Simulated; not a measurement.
# Pd2Bi4, PBE: a self-consistent calculation at fixed positions

Program: an electronic-structure code (development build), plane waves with its own PAW datasets. The cell is a known structure type with other elements put in, at an estimated volume. It was generated, and needn't be a real material.

## Input

Lengths are in Å, energies in eV and positions fractional. Keys for the starting density, mixing and convergence are left out.

```yaml
crystal:
  lattice:
    - [-3.396362, 3.396362, 2.908565]
    - [3.396362, -3.396362, 2.908565]
    - [3.396362, 3.396362, -2.908565]
  atoms:
    - { symbol: Pd, position: [0.25, 0.25, 0.0] }
    - { symbol: Pd, position: [0.75, 0.75, 0.0] }
    - { symbol: Bi, position: [0.6656, 0.1656, 0.8312] }
    - { symbol: Bi, position: [0.1656, 0.3344, 0.5] }
    - { symbol: Bi, position: [0.3344, 0.8344, 0.1688] }
    - { symbol: Bi, position: [0.8344, 0.6656, 0.5] }
kpoints:
  mp_grid: { grid: [4, 4, 4], shift: [0.0, 0.0, 0.0] }
magnetization:
  spin_polarized: false
scf:
  occupations: { method: fermi_dirac, width: 0.0894 }
  lower_state_search: "off"
hamiltonian:
  pseudopotentials: { kind: paw }
  xc: pbe
basis:
  ecutwfc: 420
```

## Result

- Free energy: -63532.7022 eV per cell, -10588.7837 eV per atom (its zero depends on the PAW datasets)
- Energy extrapolated to zero smearing: -63532.6686 eV per cell
- Valence electrons: 96
- k-points at the start of the run: 13
- Spin: not polarised

Electrons near each atom are the smooth valence density's integral over a sphere (radii in Å: Pd 1.40, Bi 1.40). The spheres may overlap, only waves up to 11 Å⁻¹ are summed, and the values aren't ionic charges.

| Atom | Electrons |
|---|---|
| Pd 1 | 17.39 |
| Pd 2 | 17.39 |
| Bi 3 | 12.87 |
| Bi 4 | 12.87 |
| Bi 5 | 12.87 |
| Bi 6 | 12.87 |

Long-wave Fourier components of the smooth valence density, as its integral over the cell times exp(-iG·r), in electrons:

| h k l | d, Å | Re | Im |
|---|---|---|---|
| 1 -1 0 | 4.803 | 18.5 | 0.00 |
| 0 0 1 | 4.803 | 18.5 | 0.00 |
| 1 -1 -1 | 3.396 | 8.15 | 0.00 |
| 1 -1 1 | 3.396 | 8.15 | 0.00 |
| 1 1 -1 | 2.909 | 7.70 | 0.00 |
| 0 1 1 | 2.693 | 20.9 | 0.00 |
| 1 0 1 | 2.693 | -20.9 | 0.00 |
| 1 0 -2 | 2.693 | 20.9 | 0.00 |
| 1 -2 0 | 2.693 | -20.9 | 0.00 |
| 1 -2 1 | 2.693 | 20.9 | 0.00 |
| 2 -1 0 | 2.693 | 20.9 | 0.00 |
| 2 -1 -1 | 2.693 | -20.9 | 0.00 |
| 0 1 -2 | 2.693 | -20.9 | 0.00 |
| 0 2 -1 | 2.488 | -26.0 | 0.00 |

This state isn't known to be the ground state.
